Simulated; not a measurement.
# ITmO4Bi2, PBE: a self-consistent calculation at fixed positions

Program: an electronic-structure code (development build), plane waves with its own PAW datasets. The cell is strained, with displaced atoms. It was generated, and needn't be a real material.

## Input

Lengths are in Å, energies in eV and positions fractional. Keys for the starting density, mixing and convergence are left out.

```yaml
crystal:
  lattice:
    - [3.904928, -0.010186, 0.01254]
    - [-0.010186, 3.908135, 0.008905]
    - [0.030852, 0.02191, 9.59581]
  atoms:
    - { symbol: I, position: [0.044621, 0.976792, 0.503963] }
    - { symbol: Tm, position: [0.024609, 0.00319, 0.002278] }
    - { symbol: O, position: [0.519704, 0.98218, 0.857214] }
    - { symbol: O, position: [0.980851, 0.493818, 0.848545] }
    - { symbol: O, position: [0.555177, 0.980436, 0.135007] }
    - { symbol: O, position: [0.994204, 0.507217, 0.139938] }
    - { symbol: Bi, position: [0.493316, 0.500762, 0.736666] }
    - { symbol: Bi, position: [0.463727, 0.498442, 0.259472] }
kpoints:
  mp_grid: { grid: [5, 5, 2], shift: [0.5, 0.5, 0.0] }
magnetization:
  spin_polarized: true
scf:
  occupations: { method: fermi_dirac, width: 0.0321 }
hamiltonian:
  pseudopotentials: { kind: paw }
  xc: pbe
basis:
  ecutwfc: 420
```

## Result

- Free energy: -47491.1103 eV per cell, -5936.3888 eV per atom (its zero depends on the PAW datasets)
- Energy extrapolated to zero smearing: -47491.1058 eV per cell
- Valence electrons: 94
- k-points at the start of the run: 26
- Spin: collinear
- Total spin moment of the cell: about 2.0 μB

Electrons near each atom are the smooth valence density's integral over a sphere (radii in Å: I 1.40, Tm 1.40, O 0.95, Bi 1.40). The spheres may overlap, only waves up to 11 Å⁻¹ are summed, and the values aren't ionic charges. The spin moments are the program's own, from other spheres that don't overlap.

| Atom | Electrons | Spin moment, μB |
|---|---|---|
| I 1 | 15.13 | 0.01 |
| Tm 2 | 20.81 | 1.82 |
| O 3 | 5.65 | 0.05 |
| O 4 | 5.67 | 0.04 |
| O 5 | 5.66 | 0.04 |
| O 6 | 5.68 | 0.03 |
| Bi 7 | 12.75 | 0.00 |
| Bi 8 | 12.70 | 0.00 |

Long-wave Fourier components of the smooth valence density, as its integral over the cell times exp(-iG·r), in electrons:

| h k l | d, Å | Re | Im |
|---|---|---|---|
| 0 0 1 | 9.596 | 18.5 | 0.54 |
| 0 0 2 | 4.798 | 6.01 | -2.04 |
| 0 1 0 | 3.908 | 10.3 | 2.61 |
| 1 0 0 | 3.905 | 10.4 | -5.57 |
| 0 1 1 | 3.625 | 7.60 | -1.26 |
| 1 0 1 | 3.625 | 5.90 | 2.39 |
| 0 1 -1 | 3.614 | 7.24 | -1.23 |
| 1 0 -1 | 3.609 | 8.27 | 3.05 |
| 0 0 3 | 3.199 | -7.59 | -1.32 |
| 1 0 2 | 3.038 | 40.7 | -4.57 |
| 0 1 2 | 3.037 | 42.9 | 0.63 |
| 0 1 -2 | 3.023 | 41.7 | 1.52 |
| 1 0 -2 | 3.019 | 39.3 | -2.84 |
| 1 -1 0 | 2.769 | 21.0 | -1.76 |

This state isn't known to be the ground state. An open f shell has many self-consistent states, and a run often ends in a higher one.
